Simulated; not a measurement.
# GeCaO4Li2, PBE: a self-consistent calculation at fixed positions

Program: an electronic-structure code (development build), plane waves with its own PAW datasets. The cell is a known structure type with other elements put in, then strained and with its atoms displaced. It was generated, and needn't be a real material.

## Input

Lengths are in Å, energies in eV and positions fractional. Keys for the starting density, mixing and convergence are left out.

```yaml
crystal:
  lattice:
    - [-2.594512, 2.582918, 3.27006]
    - [2.507047, -2.571375, 3.193017]
    - [2.719478, 2.696341, -3.261078]
  atoms:
    - { symbol: Ge, position: [0.009148, 0.006917, 0.006641] }
    - { symbol: Ca, position: [0.505943, 0.49849, 0.006606] }
    - { symbol: O, position: [0.341059, 0.328263, 0.387035] }
    - { symbol: O, position: [0.677572, 0.056849, 0.002362] }
    - { symbol: O, position: [0.929849, 0.934339, 0.610926] }
    - { symbol: O, position: [0.050675, 0.669558, 0.004619] }
    - { symbol: Li, position: [0.734306, 0.237152, 0.487482] }
    - { symbol: Li, position: [0.252687, 0.764383, 0.505514] }
kpoints:
  mp_grid: { grid: [5, 5, 5], shift: [0.5, 0.0, 0.0] }
magnetization:
  spin_polarized: false
scf:
  occupations: { method: cold, width: 0.1603 }
  lower_state_search: "off"
hamiltonian:
  pseudopotentials: { kind: paw }
  xc: pbe
basis:
  ecutwfc: 420
```

## Result

- Free energy: -8798.0252 eV per cell, -1099.7531 eV per atom (its zero depends on the PAW datasets)
- Energy extrapolated to zero smearing: -8798.0252 eV per cell
- Valence electrons: 54
- k-points at the start of the run: 63
- Spin: not polarised

Electrons near each atom are the smooth valence density's integral over a sphere (radii in Å: Ge 1.40, Ca 1.40, O 0.95, Li 1.40). The spheres may overlap, only waves up to 11 Å⁻¹ are summed, and the values aren't ionic charges.

| Atom | Electrons |
|---|---|
| Ge 1 | 16.20 |
| Ca 2 | 8.46 |
| O 3 | 5.82 |
| O 4 | 5.85 |
| O 5 | 5.80 |
| O 6 | 5.85 |
| Li 7 | 3.45 |
| Li 8 | 3.29 |

Long-wave Fourier components of the smooth valence density, as the integral over the cell of the density times exp(-iG·r), in electrons:

| h k l | d, Å | Re | Im |
|---|---|---|---|
| 1 0 -1 | 4.115 | 9.54 | -0.30 |
| 1 0 0 | 4.095 | 8.35 | 0.55 |
| 0 1 -1 | 4.077 | 8.73 | -0.42 |
| 0 1 0 | 4.009 | 9.04 | -0.30 |
| 0 0 1 | 3.802 | 15.5 | -1.10 |
| 1 -1 0 | 3.625 | 15.5 | -0.87 |
| 1 1 -1 | 3.231 | 9.25 | -0.58 |
| 1 -1 1 | 2.637 | 4.52 | -0.40 |
| 1 -1 -1 | 2.610 | 5.23 | 0.40 |
| 1 1 -2 | 2.482 | 15.9 | 13.4 |
| 1 1 0 | 2.442 | 16.0 | 13.2 |
| 2 0 -1 | 2.438 | 16.2 | -13.5 |
| 0 2 -1 | 2.386 | 16.5 | -13.5 |
| 0 1 -2 | 2.256 | 0.95 | 6.50 |

This state isn't known to be the ground state.
